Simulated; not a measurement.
# I2Mo6Se6, r2SCAN: a self-consistent calculation at fixed positions

Program: an electronic-structure code (development build), plane waves with its own PAW datasets. The cell is a known structure type with other elements put in, at an estimated volume. It was generated, and needn't be a real material.

## Input

Lengths are in Å, energies in eV and positions fractional. Keys for the starting density, mixing and convergence are left out.

```yaml
crystal:
  lattice:
    - [6.912225, 0.0, 0.0]
    - [-0.533909, 6.891572, 0.0]
    - [-0.533909, -0.576873, 6.86739]
  atoms:
    - { symbol: I, position: [0.18894, 0.18894, 0.18894] }
    - { symbol: I, position: [0.81106, 0.81106, 0.81106] }
    - { symbol: Mo, position: [0.22024, 0.40792, 0.54803] }
    - { symbol: Mo, position: [0.54803, 0.22024, 0.40792] }
    - { symbol: Mo, position: [0.40792, 0.54803, 0.22024] }
    - { symbol: Mo, position: [0.77976, 0.59208, 0.45197] }
    - { symbol: Mo, position: [0.45197, 0.77976, 0.59208] }
    - { symbol: Mo, position: [0.59208, 0.45197, 0.77976] }
    - { symbol: Se, position: [0.37551, 0.13347, 0.7199] }
    - { symbol: Se, position: [0.7199, 0.37551, 0.13347] }
    - { symbol: Se, position: [0.13347, 0.7199, 0.37551] }
    - { symbol: Se, position: [0.62449, 0.86653, 0.2801] }
    - { symbol: Se, position: [0.2801, 0.62449, 0.86653] }
    - { symbol: Se, position: [0.86653, 0.2801, 0.62449] }
kpoints:
  mp_grid: { grid: [3, 3, 3], shift: [0.5, 0.5, 0.5] }
magnetization:
  spin_polarized: false
scf:
  occupations: { method: fermi_dirac }
  lower_state_search: "off"
hamiltonian:
  pseudopotentials: { kind: paw }
  xc: r2scan
basis:
  ecutwfc: 500
```

## Result

- Free energy: -77737.6825 eV per cell, -5552.6916 eV per atom (its zero depends on the PAW datasets)
- Energy extrapolated to zero smearing: -77737.5637 eV per cell
- Valence electrons: 214
- k-points at the start of the run: 6
- Spin: not polarised

Electrons near each atom are the smooth valence density's integral over a sphere (radii in Å: I 1.40, Mo 1.40, Se 1.40). The spheres may overlap, only waves up to 11 Å⁻¹ are summed, and the values aren't ionic charges.

| Atom | Electrons |
|---|---|
| I 1 | 15.15 |
| I 2 | 15.15 |
| Mo 3 | 12.66 |
| Mo 4 | 12.66 |
| Mo 5 | 12.66 |
| Mo 6 | 12.66 |
| Mo 7 | 12.66 |
| Mo 8 | 12.66 |
| Se 9 | 15.21 |
| Se 10 | 15.21 |
| Se 11 | 15.21 |
| Se 12 | 15.21 |
| Se 13 | 15.21 |
| Se 14 | 15.21 |

Long-wave Fourier components of the smooth valence density, as its integral over the cell times exp(-iG·r), in electrons:

| h k l | d, Å | Re | Im |
|---|---|---|---|
| 1 0 0 | 6.867 | -34.9 | 0.00 |
| 0 1 0 | 6.867 | -34.9 | 0.00 |
| 0 0 1 | 6.867 | -34.9 | 0.00 |
| 0 1 -1 | 5.073 | 2.37 | 0.00 |
| 1 0 -1 | 5.073 | 2.37 | 0.00 |
| 1 -1 0 | 5.073 | 2.37 | 0.00 |
| 1 0 1 | 4.665 | 0.73 | 0.00 |
| 1 1 0 | 4.665 | 0.73 | 0.00 |
| 0 1 1 | 4.665 | 0.73 | 0.00 |
| 1 1 -1 | 4.080 | 17.7 | 0.00 |
| 1 -1 -1 | 4.080 | 17.7 | 0.00 |
| 1 -1 1 | 4.080 | 17.7 | 0.00 |
| 1 1 1 | 3.670 | 12.5 | 0.00 |
| 2 0 0 | 3.434 | -35.2 | 0.00 |

This state isn't known to be the ground state.
